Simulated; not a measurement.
# Ge2SmMn2, r2SCAN: a self-consistent calculation at fixed positions

Program: an electronic-structure code (development build), plane waves with its own PAW datasets. The cell is a known structure type with other elements put in, then strained and with its atoms displaced. It was generated, and needn't be a real material.

## Input

Lengths are in Å, energies in eV and positions fractional. Keys for the starting density, mixing and convergence are left out.

```yaml
crystal:
  lattice:
    - [-0.003109, 4.061759, 0.000112]
    - [4.064893, -0.003109, 0.000202]
    - [2.030633, 2.029181, -5.206641]
  atoms:
    - { symbol: Ge, position: [0.393252, 0.386624, 0.240583] }
    - { symbol: Ge, position: [0.61378, 0.616838, 0.758208] }
    - { symbol: Sm, position: [0.024654, 0.00025, 0.009158] }
    - { symbol: Mn, position: [0.773213, 0.258041, 0.478168] }
    - { symbol: Mn, position: [0.248979, 0.738163, 0.50334] }
kpoints:
  mp_grid: { grid: [5, 5, 4], shift: [0.5, 0.5, 0.5] }
magnetization:
  spin_polarized: false
scf:
  occupations: { method: fermi_dirac, width: 0.0192 }
  lower_state_search: standard
hamiltonian:
  pseudopotentials: { kind: paw }
  xc: r2scan
basis:
  ecutwfc: 500
```

## Result

- Free energy: -24667.2388 eV per cell, -4933.4478 eV per atom (its zero depends on the PAW datasets)
- Energy extrapolated to zero smearing: -24667.2308 eV per cell
- Valence electrons: 74
- k-points at the start of the run: 50
- Spin: not polarised

Electrons near each atom are the smooth valence density's integral over a sphere (radii in Å: Ge 1.40, Sm 1.40, Mn 1.40). The spheres may overlap, only waves up to 11 Å⁻¹ are summed, and the values aren't ionic charges.

| Atom | Electrons |
|---|---|
| Ge 1 | 13.45 |
| Ge 2 | 13.35 |
| Sm 3 | 13.73 |
| Mn 4 | 14.65 |
| Mn 5 | 14.65 |

Long-wave Fourier components of the smooth valence density, as its integral over the cell times exp(-iG·r), in electrons:

| h k l | d, Å | Re | Im |
|---|---|---|---|
| 0 0 1 | 5.207 | -12.3 | -2.26 |
| 0 1 0 | 3.787 | -7.33 | 0.14 |
| 0 1 1 | 3.787 | -5.22 | -0.55 |
| 1 0 0 | 3.784 | -4.56 | -1.40 |
| 1 0 1 | 3.784 | -4.46 | -1.97 |
| 1 -1 0 | 2.875 | 6.92 | 0.18 |
| 1 1 1 | 2.871 | 6.69 | -2.33 |
| 0 1 -1 | 2.640 | 21.4 | 0.13 |
| 0 1 2 | 2.640 | 21.4 | -0.69 |
| 1 0 -1 | 2.639 | 15.2 | -0.63 |
| 1 0 2 | 2.639 | 18.1 | -2.28 |
| 0 0 2 | 2.603 | 8.03 | 1.18 |
| 1 -1 1 | 2.517 | 25.7 | -1.92 |
| 1 -1 -1 | 2.517 | 26.7 | -3.27 |

This state isn't known to be the ground state.
